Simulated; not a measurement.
# Cu2O2, r2SCAN: a self-consistent calculation at fixed positions

Program: an electronic-structure code (development build), plane waves with its own PAW datasets. The cell is a known structure type with other elements put in, at an estimated volume. It was generated, and needn't be a real material.

## Input

Lengths are in Å, energies in eV and positions fractional. Keys for the starting density, mixing and convergence are left out.

```yaml
crystal:
  lattice:
    - [4.2091665, 2.10458325, 2.10458325]
    - [2.10458325, 4.2091665, 2.10458325]
    - [2.10458325, 2.10458325, 4.2091665]
  atoms:
    - { symbol: Cu, position: [0.0, 0.0, 0.0], spin: 1.0 }
    - { symbol: Cu, position: [0.5, 0.5, 0.5], spin: 1.0 }
    - { symbol: O, position: [0.25, 0.25, 0.25] }
    - { symbol: O, position: [0.75, 0.75, 0.75] }
kpoints:
  mp_grid: { grid: [7, 7, 7], shift: [0.5, 0.5, 0.5] }
magnetization:
  spin_polarized: true
scf:
  occupations: { method: fermi_dirac, width: 0.014 }
hamiltonian:
  pseudopotentials: { kind: paw }
  xc: r2scan
basis:
  ecutwfc: 500
```

## Result

- Free energy: -14396.7859 eV per cell, -3599.1965 eV per atom (its zero depends on the PAW datasets)
- Energy extrapolated to zero smearing: -14396.7855 eV per cell
- Valence electrons: 50
- k-points at the start of the run: 44
- Spin: collinear
- Total spin moment of the cell: about 2.0 μB

Electrons near each atom are the smooth valence density's integral over a sphere (radii in Å: Cu 1.40, O 0.95). The spheres may overlap, only waves up to 11 Å⁻¹ are summed, and the values aren't ionic charges. The spin moments are the program's own, from other spheres that don't overlap.

| Atom | Electrons | Spin moment, μB |
|---|---|---|
| Cu 1 | 18.68 | 0.65 |
| Cu 2 | 18.68 | 0.65 |
| O 3 | 5.68 | 0.36 |
| O 4 | 5.68 | 0.36 |

Long-wave Fourier components of the smooth valence density, as its integral over the cell times exp(-iG·r), in electrons:

| h k l | d, Å | Re | Im |
|---|---|---|---|
| 0 1 1 | 2.430 | 18.5 | 0.00 |
| 1 0 1 | 2.430 | 18.5 | 0.00 |
| 1 1 0 | 2.430 | 18.5 | 0.00 |
| 2 2 2 | 2.430 | 18.5 | 0.00 |
| 1 1 2 | 2.105 | 30.2 | 0.00 |
| 1 2 1 | 2.105 | 30.2 | 0.00 |
| 2 1 1 | 2.105 | 30.2 | 0.00 |
| 0 1 -1 | 1.488 | 20.6 | 0.00 |
| 1 0 -1 | 1.488 | 20.6 | 0.00 |
| 1 -1 0 | 1.488 | 20.6 | 0.00 |
| 2 3 3 | 1.488 | 20.7 | 0.00 |
| 3 2 3 | 1.488 | 20.7 | 0.00 |
| 3 3 2 | 1.488 | 20.7 | 0.00 |
| 0 0 2 | 1.269 | 11.5 | 0.00 |

This state isn't known to be the ground state.
